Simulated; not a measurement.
# Pr3InN, PBE +U with spin-orbit coupling: a self-consistent calculation at fixed positions

Program: an electronic-structure code (development build), plane waves with its own PAW datasets. The cell matches entry 1533890 of the Crystallography Open Database, at 1.002 times its volume per atom.

## Input

Lengths are in Å, energies in eV and positions fractional. Keys for the starting density, mixing and convergence are left out.

```yaml
crystal:
  lattice:
    - [5.012505, 0.0, 0.0]
    - [0.0, 5.012505, 0.0]
    - [0.0, 0.0, 5.012505]
  atoms:
    - { symbol: Pr, position: [0.5, 0.5, 0.0], spin: 2, spin_axis: [0.0, 0.0, 1.0] }
    - { symbol: Pr, position: [0.0, 0.5, 0.5], spin: -2, spin_axis: [0.0, 0.0, 1.0] }
    - { symbol: Pr, position: [0.5, 0.0, 0.5], spin: 2, spin_axis: [0.0, 0.0, 1.0] }
    - { symbol: In, position: [0.0, 0.0, 0.0] }
    - { symbol: "N", position: [0.5, 0.5, 0.5] }
kpoints:
  mp_grid: { grid: [4, 4, 4], shift: [0.5, 0.5, 0.5] }
magnetization:
  noncollinear: true
  spin_orbit: true
scf:
  occupations: { method: fermi_dirac }
hamiltonian:
  pseudopotentials: { kind: paw_fr }
  xc: pbe
  hubbard:
    projectors: all-electron-ortho-atomic
    sites: [{ species: Pr, l: f, u: 6.8, j: 0.69 }]
basis:
  ecutwfc: 420
```

## Result

- Free energy: -26811.4587 eV per cell, -5362.2917 eV per atom (its zero depends on the PAW datasets)
- Energy extrapolated to zero smearing: -26811.4209 eV per cell
- Valence electrons: 57
- k-points at the start of the run: 8
- Spin: spinor wavefunctions
- Total spin moment of the cell: about (0.0, 0.0, 0.1) μB

Electrons near each atom are the smooth valence density's integral over a sphere (radii in Å: Pr 1.40, In 1.40, N 1.02). The spheres may overlap, only waves up to 11 Å⁻¹ are summed, and the values aren't ionic charges. The spin moments are the program's own, under a smooth weight round each atom that overlaps its neighbours', so an atom can show some of a neighbour's spin and they needn't add up to the total.

| Atom | Electrons | Spin moment (x, y, z), μB |
|---|---|---|
| Pr 1 | 10.44 | 0.00, 0.00, 0.07 |
| Pr 2 | 10.45 | 0.00, 0.00, 0.01 |
| Pr 3 | 10.44 | 0.00, 0.00, -0.02 |
| In 4 | 11.51 | 0.00, 0.00, 0.00 |
| N 5 | 4.83 | 0.00, 0.00, 0.00 |

Eigenvalues of the Hubbard occupation matrices (spin and orbital together):

- Pr 1 4f: 0.00 0.00 0.00 0.00 0.00 0.01 0.01 0.01 0.01 0.01 0.02 0.02 0.99 0.99
- Pr 2 4f: 0.00 0.00 0.00 0.00 0.00 0.01 0.01 0.01 0.01 0.01 0.02 0.02 0.99 0.99
- Pr 3 4f: 0.00 0.00 0.00 0.00 0.00 0.01 0.01 0.01 0.01 0.01 0.02 0.02 0.99 0.99

Long-wave Fourier components of the smooth valence density, as its integral over the cell times exp(-iG·r), in electrons:

| h k l | d, Å | Re | Im |
|---|---|---|---|
| 0 0 1 | 5.013 | -3.17 | 0.00 |
| 0 1 0 | 5.013 | -3.17 | 0.00 |
| 1 0 0 | 5.013 | -3.16 | 0.00 |
| 0 1 1 | 3.544 | 5.75 | 0.00 |
| 0 1 -1 | 3.544 | 5.75 | 0.00 |
| 1 0 1 | 3.544 | 5.76 | 0.00 |
| 1 0 -1 | 3.544 | 5.76 | 0.00 |
| 1 1 0 | 3.544 | 5.76 | 0.00 |
| 1 -1 0 | 3.544 | 5.76 | 0.00 |
| 1 1 1 | 2.894 | 19.7 | 0.00 |
| 1 1 -1 | 2.894 | 19.7 | 0.00 |
| 1 -1 1 | 2.894 | 19.7 | 0.00 |
| 1 -1 -1 | 2.894 | 19.7 | 0.00 |
| 0 0 2 | 2.506 | 21.6 | 0.00 |

This state isn't known to be the ground state. An open f shell has many self-consistent states, and a run often ends in a higher one.
